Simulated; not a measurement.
# Zr2Br, a composed functional: a self-consistent calculation at fixed positions

Program: an electronic-structure code (development build), plane waves with its own PAW datasets. The cell is a known structure type with other elements put in, at an estimated volume. It was generated, and needn't be a real material.

## Input

Lengths are in Å, energies in eV and positions fractional. Keys for the starting density, mixing and convergence are left out.

```yaml
crystal:
  lattice:
    - [0.0, 3.407434, 0.0]
    - [3.407434, 0.0, 0.0]
    - [1.703717, 1.703717, -6.119914]
  atoms:
    - { symbol: Zr, position: [0.34, 0.34, 0.32] }
    - { symbol: Zr, position: [0.66, 0.66, 0.68] }
    - { symbol: Br, position: [0.0, 0.0, 0.0] }
kpoints:
  mp_grid: { grid: [6, 6, 3], shift: [0.0, 0.0, 0.0] }
magnetization:
  spin_polarized: false
scf:
  occupations: { method: fermi_dirac }
  lower_state_search: "off"
hamiltonian:
  pseudopotentials: { kind: paw }
  xc:
    exchange: { pbe: { weight: 1.0, kappa: 1.275, mu: 0.1868 } }
    correlation: { pbe: { weight: 1.0, beta: 0.0523 } }
basis:
  ecutwfc: 420
```

## Result

- Free energy: -11117.3112 eV per cell, -3705.7704 eV per atom (its zero depends on the PAW datasets)
- Energy extrapolated to zero smearing: -11117.2516 eV per cell
- Valence electrons: 31
- k-points at the start of the run: 34
- Spin: not polarised

Electrons near each atom are the smooth valence density's integral over a sphere (radii in Å: Zr 1.40, Br 1.40). The spheres may overlap, only waves up to 11 Å⁻¹ are summed, and the values aren't ionic charges.

| Atom | Electrons |
|---|---|
| Zr 1 | 9.93 |
| Zr 2 | 9.93 |
| Br 3 | 6.15 |

Long-wave Fourier components of the smooth valence density, as its integral over the cell times exp(-iG·r), in electrons:

| h k l | d, Å | Re | Im |
|---|---|---|---|
| 0 0 1 | 6.120 | -3.02 | 0.00 |
| 0 1 0 | 3.283 | -3.64 | 0.00 |
| 0 1 1 | 3.283 | -3.64 | 0.00 |
| 1 0 0 | 3.283 | -3.64 | 0.00 |
| 1 0 1 | 3.283 | -3.64 | 0.00 |
| 0 0 2 | 3.060 | -4.52 | 0.00 |
| 0 1 2 | 2.615 | 11.9 | 0.00 |
| 0 1 -1 | 2.615 | 11.9 | 0.00 |
| 1 0 2 | 2.615 | 11.9 | 0.00 |
| 1 0 -1 | 2.615 | 11.9 | 0.00 |
| 1 1 1 | 2.409 | 10.4 | 0.00 |
| 1 -1 0 | 2.409 | 10.4 | 0.00 |
| 1 1 0 | 2.242 | -1.92 | 0.00 |
| 1 1 2 | 2.242 | -1.92 | 0.00 |

This state isn't known to be the ground state.
